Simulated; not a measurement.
# Pr4Ir4Sn4, PBE: a self-consistent calculation at fixed positions

Program: an electronic-structure code (development build), plane waves with its own PAW datasets. The cell is a known structure type with other elements put in, then strained and with its atoms displaced. It was generated, and needn't be a real material.

## Input

Lengths are in Å, energies in eV and positions fractional. Keys for the starting density, mixing and convergence are left out.

```yaml
crystal:
  lattice:
    - [7.53465, -0.03301, 0.08595]
    - [-0.020667, 4.588011, 0.021855]
    - [0.091745, 0.037262, 7.950831]
  atoms:
    - { symbol: Pr, position: [0.009021, 0.233215, 0.700463] }
    - { symbol: Pr, position: [0.477134, 0.748632, 0.205726] }
    - { symbol: Pr, position: [0.484996, 0.299266, 0.808025] }
    - { symbol: Pr, position: [0.994878, 0.746276, 0.279935] }
    - { symbol: Ir, position: [0.196632, 0.303237, 0.09704] }
    - { symbol: Ir, position: [0.289182, 0.741694, 0.597846] }
    - { symbol: Ir, position: [0.704462, 0.224073, 0.395801] }
    - { symbol: Ir, position: [0.781497, 0.746118, 0.898007] }
    - { symbol: Sn, position: [0.301818, 0.250307, 0.428348] }
    - { symbol: Sn, position: [0.192626, 0.75263, 0.915936] }
    - { symbol: Sn, position: [0.784729, 0.247298, 0.102837] }
    - { symbol: Sn, position: [0.725313, 0.736267, 0.59059] }
kpoints:
  mp_grid: { grid: [3, 4, 3], shift: [0.5, 0.5, 0.5] }
magnetization:
  spin_polarized: false
scf:
  occupations: { method: fermi_dirac }
  lower_state_search: "off"
hamiltonian:
  pseudopotentials: { kind: paw }
  xc: pbe
basis:
  ecutwfc: 420
```

## Result

- Free energy: -99581.6297 eV per cell, -8298.4691 eV per atom (its zero depends on the PAW datasets)
- Energy extrapolated to zero smearing: -99580.8546 eV per cell
- Valence electrons: 176
- k-points at the start of the run: 18
- Spin: not polarised

Electrons near each atom are the smooth valence density's integral over a sphere (radii in Å: Pr 1.40, Ir 1.40, Sn 1.40). The spheres may overlap, only waves up to 11 Å⁻¹ are summed, and the values aren't ionic charges.

| Atom | Electrons |
|---|---|
| Pr 1 | 10.43 |
| Pr 2 | 10.43 |
| Pr 3 | 10.43 |
| Pr 4 | 10.46 |
| Ir 5 | 15.99 |
| Ir 6 | 15.97 |
| Ir 7 | 16.01 |
| Ir 8 | 15.94 |
| Sn 9 | 12.50 |
| Sn 10 | 12.57 |
| Sn 11 | 12.57 |
| Sn 12 | 12.50 |

Long-wave Fourier components of the smooth valence density, as its integral over the cell times exp(-iG·r), in electrons:

| h k l | d, Å | Re | Im |
|---|---|---|---|
| 0 0 1 | 7.949 | 0.70 | -0.69 |
| 1 0 0 | 7.533 | 1.34 | -1.49 |
| 1 0 1 | 5.532 | 13.7 | 0.47 |
| 1 0 -1 | 5.406 | 9.77 | -0.60 |
| 0 1 0 | 4.588 | -5.93 | 1.35 |
| 0 1 1 | 3.990 | -25.2 | 0.50 |
| 0 0 2 | 3.974 | 7.35 | -2.19 |
| 0 1 -1 | 3.957 | 15.7 | 2.71 |
| 1 -1 0 | 3.934 | 1.42 | 3.76 |
| 1 1 0 | 3.903 | 1.53 | 7.24 |
| 2 0 0 | 3.767 | -45.5 | 0.06 |
| 1 0 2 | 3.549 | -12.5 | -7.92 |
| 1 1 1 | 3.531 | -1.43 | 0.17 |
| 1 -1 1 | 3.531 | 7.87 | 10.8 |

This state isn't known to be the ground state.
